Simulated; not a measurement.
# Br6Ti2Cs2Ni, r2SCAN: a self-consistent calculation at fixed positions

Program: an electronic-structure code (development build), plane waves with its own PAW datasets. The cell is a crystal's, with a point defect. It was generated, and needn't be a real material.

## Input

Lengths are in Å, energies in eV and positions fractional. Keys for the starting density, mixing and convergence are left out.

```yaml
crystal:
  lattice:
    - [3.940497, 6.839568, 0.012815]
    - [-3.742016, 6.724975, -0.005783]
    - [0.015443, 0.003371, 6.557059]
  atoms:
    - { symbol: Br, position: [0.173619, 0.173315, 0.224525] }
    - { symbol: Br, position: [0.841376, 0.331464, 0.732076] }
    - { symbol: Br, position: [0.675081, 0.159104, 0.248658] }
    - { symbol: Br, position: [0.859274, 0.84003, 0.754676] }
    - { symbol: Br, position: [0.177268, 0.653019, 0.251201] }
    - { symbol: Br, position: [0.312681, 0.845592, 0.742641] }
    - { symbol: Ti, position: [0.012692, 0.981409, 0.004523] }
    - { symbol: Ti, position: [0.019084, 0.978487, 0.520676] }
    - { symbol: Cs, position: [0.350184, 0.338765, 0.742021] }
    - { symbol: Cs, position: [0.63492, 0.68468, 0.259331] }
    - { symbol: Ni, position: [0.631213, 0.611471, 0.735314] }
kpoints:
  mp_grid: { grid: [3, 3, 3], shift: [0.5, 0.0, 0.5] }
magnetization:
  spin_polarized: false
scf:
  occupations: { method: fermi_dirac }
  lower_state_search: "off"
hamiltonian:
  pseudopotentials: { kind: paw }
  xc: r2scan
total_charge: -2
basis:
  ecutwfc: 500
```

## Result

- Free energy: -38978.7703 eV per cell, -3543.5246 eV per atom (its zero depends on the PAW datasets)
- Energy extrapolated to zero smearing: -38978.5496 eV per cell
- Valence electrons: 104
- k-points at the start of the run: 14
- Spin: not polarised

Electrons near each atom are the smooth valence density's integral over a sphere (radii in Å: Br 1.40, Ti 1.40, Cs 1.40, Ni 1.38). The spheres may overlap, only waves up to 11 Å⁻¹ are summed, and the values aren't ionic charges.

| Atom | Electrons |
|---|---|
| Br 1 | 6.16 |
| Br 2 | 6.75 |
| Br 3 | 6.17 |
| Br 4 | 6.26 |
| Br 5 | 6.20 |
| Br 6 | 6.41 |
| Ti 7 | 10.86 |
| Ti 8 | 10.94 |
| Cs 9 | 6.72 |
| Cs 10 | 6.73 |
| Ni 11 | 18.31 |

Long-wave Fourier components of the smooth valence density, as its integral over the cell times exp(-iG·r), in electrons:

| h k l | d, Å | Re | Im |
|---|---|---|---|
| 1 1 0 | 6.780 | 23.2 | -15.4 |
| 1 0 0 | 6.769 | 8.41 | 8.77 |
| 0 1 0 | 6.599 | 7.87 | 13.4 |
| 0 0 1 | 6.557 | -2.03 | 17.9 |
| 1 0 1 | 4.721 | -9.21 | -9.21 |
| 1 1 1 | 4.716 | 13.6 | 5.25 |
| 1 1 -1 | 4.711 | -14.9 | -1.45 |
| 1 0 -1 | 4.699 | 12.6 | 6.16 |
| 0 1 -1 | 4.660 | 11.4 | 9.45 |
| 0 1 1 | 4.643 | -7.13 | -12.5 |
| 2 1 0 | 3.947 | 28.9 | 10.8 |
| 1 2 0 | 3.846 | 26.9 | 15.2 |
| 1 -1 0 | 3.840 | 32.5 | -4.84 |
| 2 2 0 | 3.390 | -14.3 | 1.06 |

This state isn't known to be the ground state.
